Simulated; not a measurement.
# Y2Pt4, PBE: a self-consistent calculation at fixed positions

Program: an electronic-structure code (development build), plane waves with its own PAW datasets. The cell is a known structure type with other elements put in, then strained and with its atoms displaced. It was generated, and needn't be a real material.

## Input

Lengths are in Å, energies in eV and positions fractional. Keys for the starting density, mixing and convergence are left out.

```yaml
crystal:
  lattice:
    - [-0.053665, 3.950757, 3.972712]
    - [4.001107, -0.063187, 3.982234]
    - [3.821845, 3.781017, 0.116075]
  atoms:
    - { symbol: "Y", position: [0.010578, 0.989176, 0.983001] }
    - { symbol: "Y", position: [0.246515, 0.264365, 0.240021] }
    - { symbol: Pt, position: [0.644478, 0.629215, 0.619325] }
    - { symbol: Pt, position: [0.122406, 0.620302, 0.643245] }
    - { symbol: Pt, position: [0.626889, 0.633666, 0.11934] }
    - { symbol: Pt, position: [0.633827, 0.120591, 0.598698] }
kpoints:
  mp_grid: { grid: [4, 4, 4], shift: [0.5, 0.0, 0.5] }
magnetization:
  spin_polarized: false
scf:
  occupations: { method: fermi_dirac }
  lower_state_search: "off"
hamiltonian:
  pseudopotentials: { kind: paw }
  xc: pbe
basis:
  ecutwfc: 420
```

## Result

- Free energy: -57795.5317 eV per cell, -9632.5886 eV per atom (its zero depends on the PAW datasets)
- Energy extrapolated to zero smearing: -57795.4678 eV per cell
- Valence electrons: 94
- k-points at the start of the run: 32
- Spin: not polarised

Electrons near each atom are the smooth valence density's integral over a sphere (radii in Å: Y 1.40, Pt 1.40). The spheres may overlap, only waves up to 11 Å⁻¹ are summed, and the values aren't ionic charges.

| Atom | Electrons |
|---|---|
| Y 1 | 8.82 |
| Y 2 | 8.81 |
| Pt 3 | 17.00 |
| Pt 4 | 16.98 |
| Pt 5 | 17.04 |
| Pt 6 | 16.97 |

Long-wave Fourier components of the smooth valence density, as its integral over the cell times exp(-iG·r), in electrons:

| h k l | d, Å | Re | Im |
|---|---|---|---|
| 0 1 0 | 4.618 | -12.7 | 14.1 |
| 1 0 0 | 4.605 | -10.4 | 14.2 |
| 1 1 1 | 4.521 | -11.1 | -13.3 |
| 0 0 1 | 4.345 | -12.4 | 12.6 |
| 0 1 1 | 3.932 | -3.41 | 1.17 |
| 1 1 0 | 3.917 | -3.07 | 0.65 |
| 1 0 1 | 3.891 | 1.34 | -0.24 |
| 1 -1 0 | 2.853 | 9.60 | 0.35 |
| 1 2 1 | 2.822 | 9.65 | -1.17 |
| 2 1 1 | 2.801 | 9.73 | 3.61 |
| 1 0 -1 | 2.730 | 8.79 | -5.53 |
| 0 1 -1 | 2.722 | 9.05 | 2.19 |
| 1 1 2 | 2.686 | 8.24 | 3.04 |
| 0 2 1 | 2.424 | 14.9 | 18.2 |

This state isn't known to be the ground state.
